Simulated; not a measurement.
# B12P11Si, r2SCAN: a self-consistent calculation at fixed positions

Program: an electronic-structure code (development build), plane waves with its own PAW datasets. The cell is a crystal's, with a point defect. It was generated, and needn't be a real material.

## Input

Lengths are in Å, energies in eV and positions fractional. Keys for the starting density, mixing and convergence are left out.

```yaml
crystal:
  lattice:
    - [0.0, 4.58731952, 4.58731952]
    - [4.58731952, 0.0, 4.58731952]
    - [6.88097929, 6.88097929, 0.0]
  atoms:
    - { symbol: B, position: [0.0, 0.0, 0.0] }
    - { symbol: B, position: [0.0, 0.0, 0.333333333] }
    - { symbol: B, position: [0.0, 0.0, 0.666666667] }
    - { symbol: B, position: [0.0, 0.5, 0.0] }
    - { symbol: B, position: [0.0, 0.5, 0.333333333] }
    - { symbol: B, position: [0.004493117, 0.498502294, 0.665668196] }
    - { symbol: B, position: [0.5, 0.0, 0.0] }
    - { symbol: B, position: [0.5, 0.0, 0.333333333] }
    - { symbol: B, position: [0.498502294, 0.004493117, 0.665668196] }
    - { symbol: B, position: [0.498502294, 0.498502294, 0.002995411] }
    - { symbol: B, position: [0.5, 0.5, 0.333333333] }
    - { symbol: B, position: [0.498502294, 0.498502294, 0.665668196] }
    - { symbol: P, position: [0.125, 0.125, 0.083333333] }
    - { symbol: P, position: [0.125, 0.125, 0.416666667] }
    - { symbol: P, position: [0.125, 0.125, 0.75] }
    - { symbol: P, position: [0.125, 0.625, 0.083333333] }
    - { symbol: P, position: [0.125, 0.625, 0.416666667] }
    - { symbol: P, position: [0.125, 0.625, 0.75] }
    - { symbol: P, position: [0.625, 0.125, 0.083333333] }
    - { symbol: P, position: [0.625, 0.125, 0.416666667] }
    - { symbol: P, position: [0.625, 0.125, 0.75] }
    - { symbol: P, position: [0.625, 0.625, 0.083333333] }
    - { symbol: P, position: [0.625, 0.625, 0.416666667] }
    - { symbol: Si, position: [0.625, 0.625, 0.75], spin: 1.0 }
kpoints:
  mp_grid: { grid: [4, 4, 3], shift: [0.0, 0.0, 0.5] }
magnetization:
  spin_polarized: true
scf:
  occupations: { method: fermi_dirac }
hamiltonian:
  pseudopotentials: { kind: paw }
  xc: r2scan
basis:
  ecutwfc: 500
```

## Result

- Free energy: -10878.1463 eV per cell, -453.2561 eV per atom (its zero depends on the PAW datasets)
- Energy extrapolated to zero smearing: -10878.0999 eV per cell
- Valence electrons: 95
- k-points at the start of the run: 17
- Spin: collinear, with every site's spin moment under 0.01 μB

Electrons near each atom are the smooth valence density's integral over a sphere (radii in Å: B 1.15, P 1.39, Si 1.40). The spheres may overlap, only waves up to 11 Å⁻¹ are summed, and the values aren't ionic charges.

| Atom | Electrons |
|---|---|
| B 1 | 3.21 |
| B 2 | 3.21 |
| B 3 | 3.21 |
| B 4 | 3.21 |
| B 5 | 3.21 |
| B 6 | 3.23 |
| B 7 | 3.21 |
| B 8 | 3.21 |
| B 9 | 3.23 |
| B 10 | 3.24 |
| B 11 | 3.21 |
| B 12 | 3.23 |
| P 13 | 5.13 |
| P 14 | 5.13 |
| P 15 | 5.13 |
| P 16 | 5.13 |
| P 17 | 5.13 |
| P 18 | 5.13 |
| P 19 | 5.13 |
| P 20 | 5.13 |
| P 21 | 5.13 |
| P 22 | 5.13 |
| P 23 | 5.13 |
| Si 24 | 3.98 |

Long-wave Fourier components of the smooth valence density, as its integral over the cell times exp(-iG·r), in electrons:

| h k l | d, Å | Re | Im |
|---|---|---|---|
| 0 0 1 | 7.946 | -0.05 | -0.96 |
| 1 1 1 | 5.618 | -0.93 | -0.08 |
| 0 1 1 | 5.297 | 0.70 | 0.67 |
| 1 0 1 | 5.297 | 0.70 | 0.67 |
| 0 1 0 | 5.297 | 0.52 | -0.72 |
| 1 0 0 | 5.297 | 0.52 | -0.72 |
| 1 1 2 | 4.587 | 0.13 | -0.86 |
| 1 1 0 | 4.587 | 0.01 | 0.97 |
| 0 0 2 | 3.973 | 0.81 | -0.19 |
| 0 1 2 | 3.854 | -0.64 | 0.66 |
| 1 0 2 | 3.854 | -0.64 | 0.66 |
| 0 1 -1 | 3.854 | -0.61 | -0.52 |
| 1 0 -1 | 3.854 | -0.61 | -0.52 |
| 1 1 3 | 3.244 | 0.67 | 0.00 |

This state isn't known to be the ground state.
